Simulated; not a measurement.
# LiAlO2, PBEsol: a self-consistent calculation at fixed positions

Program: an electronic-structure code (development build), plane waves with its own PAW datasets. The cell matches entry 9009880 of the Crystallography Open Database, at 0.977 times its volume per atom.

## Input

Lengths are in Å, energies in eV and positions fractional. Keys for the starting density, mixing and convergence are left out.

```yaml
crystal:
  lattice:
    - [1.389452, 2.406601, 0.0]
    - [-1.389452, 2.406601, 0.0]
    - [0.0, -1.604397, 4.702465]
  atoms:
    - { symbol: Li, position: [0.0, 0.0, 0.0] }
    - { symbol: Al, position: [0.5, 0.5, 0.5] }
    - { symbol: O, position: [0.2375, 0.2375, 0.7125] }
    - { symbol: O, position: [0.7625, 0.7625, 0.2875] }
kpoints:
  mp_grid: { grid: [7, 7, 4], shift: [0.5, 0.5, 0.5] }
magnetization:
  spin_polarized: false
scf:
  occupations: { method: fermi_dirac }
  lower_state_search: "off"
hamiltonian:
  pseudopotentials: { kind: paw }
  xc: pbesol
basis:
  ecutwfc: 420
```

## Result

- Free energy: -1855.2525 eV per cell, -463.8131 eV per atom (its zero depends on the PAW datasets)
- Energy extrapolated to zero smearing: -1855.2525 eV per cell
- Valence electrons: 18
- k-points at the start of the run: 56
- Spin: not polarised

Electrons near each atom are the smooth valence density's integral over a sphere (radii in Å: Li 1.40, Al 1.40, O 0.95). The spheres may overlap, only waves up to 11 Å⁻¹ are summed, and the values aren't ionic charges.

| Atom | Electrons |
|---|---|
| Li 1 | 3.54 |
| Al 2 | 4.25 |
| O 3 | 5.87 |
| O 4 | 5.87 |

Long-wave Fourier components of the smooth valence density, as its integral over the cell times exp(-iG·r), in electrons:

| h k l | d, Å | Re | Im |
|---|---|---|---|
| 0 0 1 | 4.702 | -1.65 | 0.00 |
| 1 1 -1 | 2.372 | 2.16 | 0.00 |
| 0 1 0 | 2.372 | 2.16 | 0.00 |
| 1 0 0 | 2.372 | 2.16 | 0.00 |
| 0 0 2 | 2.351 | -4.87 | 0.00 |
| 1 1 0 | 2.278 | -5.47 | 0.00 |
| 0 1 -1 | 2.278 | -5.47 | 0.00 |
| 1 0 -1 | 2.278 | -5.47 | 0.00 |
| 0 1 1 | 1.988 | 7.19 | 0.00 |
| 1 1 -2 | 1.988 | 7.19 | 0.00 |
| 1 0 1 | 1.988 | 7.19 | 0.00 |
| 1 1 1 | 1.831 | 3.62 | 0.00 |
| 0 1 -2 | 1.831 | 3.62 | 0.00 |
| 1 0 -2 | 1.831 | 3.62 | 0.00 |

This state isn't known to be the ground state.
